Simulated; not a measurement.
# Li2La2Ti2O8, a composed functional: a self-consistent calculation at fixed positions

Program: an electronic-structure code (development build), plane waves with its own PAW datasets. The cell matches entry 1544429 of the Crystallography Open Database, at 1.048 times its volume per atom.

## Input

Lengths are in Å, energies in eV and positions fractional. Keys for the starting density, mixing and convergence are left out.

```yaml
crystal:
  lattice:
    - [3.831487, 0.0, 0.0]
    - [0.0, 3.831487, 0.0]
    - [0.0, 0.0, 12.274106]
  atoms:
    - { symbol: Li, position: [0.0, 0.0, 0.0] }
    - { symbol: Li, position: [0.5, 0.5, 0.0] }
    - { symbol: La, position: [0.0, 0.5, 0.3802] }
    - { symbol: La, position: [0.5, 0.0, 0.6198] }
    - { symbol: Ti, position: [0.0, 0.5, 0.795] }
    - { symbol: Ti, position: [0.5, 0.0, 0.205] }
    - { symbol: O, position: [0.0, 0.0, 0.757] }
    - { symbol: O, position: [0.5, 0.5, 0.757] }
    - { symbol: O, position: [0.5, 0.5, 0.243] }
    - { symbol: O, position: [0.0, 0.0, 0.243] }
    - { symbol: O, position: [0.0, 0.5, 0.582] }
    - { symbol: O, position: [0.5, 0.0, 0.418] }
    - { symbol: O, position: [0.0, 0.5, 0.941] }
    - { symbol: O, position: [0.5, 0.0, 0.059] }
kpoints:
  mp_grid: { grid: [5, 5, 2], shift: [0.5, 0.5, 0.0] }
magnetization:
  spin_polarized: false
scf:
  occupations: { method: fermi_dirac }
  lower_state_search: "off"
hamiltonian:
  pseudopotentials: { kind: paw }
  xc: { exchange: r2scan, correlation: pbe }
basis:
  ecutwfc: 500
```

## Result

- Free energy: -22521.1871 eV per cell, -1608.6562 eV per atom (its zero depends on the PAW datasets)
- Energy extrapolated to zero smearing: -22521.1871 eV per cell
- Valence electrons: 100
- k-points at the start of the run: 12
- Spin: not polarised

Electrons near each atom are the smooth valence density's integral over a sphere (radii in Å: Li 1.40, La 1.40, Ti 1.40, O 0.95). The spheres may overlap, only waves up to 11 Å⁻¹ are summed, and the values aren't ionic charges.

| Atom | Electrons |
|---|---|
| Li 1 | 3.21 |
| Li 2 | 3.21 |
| La 3 | 8.13 |
| La 4 | 8.13 |
| Ti 5 | 11.89 |
| Ti 6 | 11.89 |
| O 7 | 5.79 |
| O 8 | 5.79 |
| O 9 | 5.79 |
| O 10 | 5.79 |
| O 11 | 5.65 |
| O 12 | 5.65 |
| O 13 | 5.78 |
| O 14 | 5.78 |

Long-wave Fourier components of the smooth valence density, as its integral over the cell times exp(-iG·r), in electrons:

| h k l | d, Å | Re | Im |
|---|---|---|---|
| 0 0 1 | 12.274 | -0.98 | 0.00 |
| 0 0 2 | 6.137 | -19.5 | 0.00 |
| 0 0 3 | 4.091 | 0.65 | 0.00 |
| 0 1 1 | 3.657 | 0.00 | -17.0 |
| 0 1 -1 | 3.657 | 0.00 | 17.0 |
| 1 0 1 | 3.657 | 0.00 | 17.0 |
| 1 0 -1 | 3.657 | 0.00 | -17.0 |
| 0 1 2 | 3.250 | 0.00 | -15.4 |
| 0 1 -2 | 3.250 | 0.00 | 15.4 |
| 1 0 2 | 3.250 | 0.00 | 15.4 |
| 1 0 -2 | 3.250 | 0.00 | -15.4 |
| 0 0 4 | 3.068 | 16.4 | 0.00 |
| 0 1 3 | 2.797 | 0.00 | -2.27 |
| 0 1 -3 | 2.797 | 0.00 | 2.27 |

This state isn't known to be the ground state.
